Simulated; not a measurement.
# O3K2, r2SCAN: a self-consistent calculation at fixed positions

Program: an electronic-structure code (development build), plane waves with its own PAW datasets. The cell is a known structure type with other elements put in, then strained and with its atoms displaced. It was generated, and needn't be a real material.

## Input

Lengths are in Å, energies in eV and positions fractional. Keys for the starting density, mixing and convergence are left out.

```yaml
crystal:
  lattice:
    - [-0.028483, 3.707589, -0.005926]
    - [3.751763, -0.028483, -0.006439]
    - [1.873117, 1.850116, -6.533033]
  atoms:
    - { symbol: O, position: [0.003795, 0.017901, 0.969755] }
    - { symbol: O, position: [0.084906, 0.162187, 0.693557] }
    - { symbol: O, position: [0.896119, 0.822235, 0.279665] }
    - { symbol: K, position: [0.320493, 0.347438, 0.34364] }
    - { symbol: K, position: [0.701176, 0.612521, 0.661789] }
kpoints:
  mp_grid: { grid: [5, 5, 3], shift: [0.0, 0.0, 0.0] }
magnetization:
  spin_polarized: false
scf:
  occupations: { method: fermi_dirac }
  lower_state_search: "off"
hamiltonian:
  pseudopotentials: { kind: paw }
  xc: r2scan
basis:
  ecutwfc: 500
```

## Result

- Free energy: -4783.3314 eV per cell, -956.6663 eV per atom (its zero depends on the PAW datasets)
- Energy extrapolated to zero smearing: -4783.1905 eV per cell
- Valence electrons: 36
- k-points at the start of the run: 38
- Spin: not polarised

Electrons near each atom are the smooth valence density's integral over a sphere (radii in Å: O 0.95, K 1.40). The spheres may overlap, only waves up to 11 Å⁻¹ are summed, and the values aren't ionic charges.

| Atom | Electrons |
|---|---|
| O 1 | 5.17 |
| O 2 | 5.46 |
| O 3 | 5.39 |
| K 4 | 7.97 |
| K 5 | 7.99 |

Long-wave Fourier components of the smooth valence density, as the integral over the cell of the density times exp(-iG·r), in electrons:

| h k l | d, Å | Re | Im |
|---|---|---|---|
| 0 0 1 | 6.527 | -5.77 | 0.91 |
| 0 1 1 | 3.609 | 8.72 | 0.95 |
| 0 1 0 | 3.602 | 1.65 | -1.27 |
| 1 0 1 | 3.569 | 0.97 | 1.75 |
| 1 0 0 | 3.563 | 8.57 | 0.68 |
| 0 0 2 | 3.263 | -8.23 | 0.44 |
| 0 1 2 | 2.846 | 5.85 | 0.29 |
| 0 1 -1 | 2.836 | 5.00 | 0.42 |
| 1 0 2 | 2.826 | 5.07 | -1.49 |
| 1 0 -1 | 2.817 | 6.84 | -1.18 |
| 1 -1 0 | 2.657 | 19.2 | -1.20 |
| 1 1 1 | 2.617 | 20.2 | 2.05 |
| 1 -1 -1 | 2.461 | -1.47 | 0.69 |
| 1 -1 1 | 2.461 | -3.42 | 0.87 |

This state isn't known to be the ground state.
